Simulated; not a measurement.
# Cu2Ba2Te6Y2, a composed functional +U: a self-consistent calculation at fixed positions

Program: an electronic-structure code (development build), plane waves with its own PAW datasets. The cell is strained, with displaced atoms. It was generated, and needn't be a real material.

## Input

Lengths are in Å, energies in eV and positions fractional. Keys for the starting density, mixing and convergence are left out.

```yaml
crystal:
  lattice:
    - [4.45584, 0.072627, -0.068442]
    - [2.106578, -7.655459, 0.077037]
    - [0.17553, 0.170783, -11.056557]
  atoms:
    - { symbol: Cu, position: [0.436511, 0.082062, 0.756871] }
    - { symbol: Cu, position: [0.48041, 0.921281, 0.271871] }
    - { symbol: Ba, position: [0.712888, 0.512215, 0.773972] }
    - { symbol: Ba, position: [0.136391, 0.473114, 0.275847] }
    - { symbol: Te, position: [0.422619, 0.269684, 0.947764] }
    - { symbol: Te, position: [0.613825, 0.756789, 0.448463] }
    - { symbol: Te, position: [0.627832, 0.721472, 0.023204] }
    - { symbol: Te, position: [0.319582, 0.286306, 0.538571] }
    - { symbol: "Y", position: [0.04777, 0.995946, 0.000272] }
    - { symbol: "Y", position: [0.988085, 0.039167, 0.47936] }
    - { symbol: Te, position: [0.147519, 0.882117, 0.753897] }
    - { symbol: Te, position: [0.921496, 0.146814, 0.251221] }
kpoints:
  mp_grid: { grid: [4, 3, 2], shift: [0.5, 0.0, 0.0] }
magnetization:
  spin_polarized: false
scf:
  occupations: { method: fermi_dirac, width: 0.0774 }
  lower_state_search: "off"
hamiltonian:
  pseudopotentials: { kind: paw }
  xc: { exchange: slater, correlation: lyp }
  hubbard:
    projectors: all-electron-ortho-atomic
    sites: [{ species: Cu, l: d, u_eff: 4.43 }]
basis:
  ecutwfc: 420
```

## Result

- Free energy: -72464.4620 eV per cell, -6038.7052 eV per atom (its zero depends on the PAW datasets)
- Energy extrapolated to zero smearing: -72464.4619 eV per cell
- Valence electrons: 176
- k-points at the start of the run: 12
- Spin: not polarised

Electrons near each atom are the smooth valence density's integral over a sphere (radii in Å: Cu 1.40, Ba 1.40, Te 1.40, Y 1.40). The spheres may overlap, only waves up to 11 Å⁻¹ are summed, and the values aren't ionic charges.

| Atom | Electrons |
|---|---|
| Cu 1 | 18.64 |
| Cu 2 | 18.49 |
| Ba 3 | 7.34 |
| Ba 4 | 7.36 |
| Te 5 | 14.22 |
| Te 6 | 14.24 |
| Te 7 | 14.18 |
| Te 8 | 14.21 |
| Y 9 | 8.85 |
| Y 10 | 8.94 |
| Te 11 | 14.33 |
| Te 12 | 14.36 |

Eigenvalues of the Hubbard occupation matrices (for one spin):

- Cu 1 3d: 0.98 0.99 0.99 0.99 0.99
- Cu 2 3d: 0.98 0.99 0.99 0.99 0.99

Long-wave Fourier components of the smooth valence density, as its integral over the cell times exp(-iG·r), in electrons:

| h k l | d, Å | Re | Im |
|---|---|---|---|
| 0 0 1 | 11.049 | -1.22 | 0.39 |
| 0 1 0 | 7.686 | 46.8 | -4.63 |
| 0 1 -1 | 6.398 | -11.1 | 2.44 |
| 0 1 1 | 6.225 | 6.16 | 1.40 |
| 0 0 2 | 5.524 | -11.2 | 19.7 |
| 0 1 -2 | 4.549 | -22.1 | -3.32 |
| 0 1 2 | 4.425 | -28.4 | 7.59 |
| 1 0 0 | 4.313 | -30.6 | -12.8 |
| 1 1 0 | 4.241 | -25.5 | -19.8 |
| 1 0 1 | 4.070 | 14.4 | -3.55 |
| 1 1 1 | 3.988 | -7.27 | 3.11 |
| 1 0 -1 | 3.967 | -22.2 | 12.9 |
| 1 1 -1 | 3.932 | 22.8 | -0.37 |
| 0 2 0 | 3.843 | -6.35 | 2.89 |

This state isn't known to be the ground state.
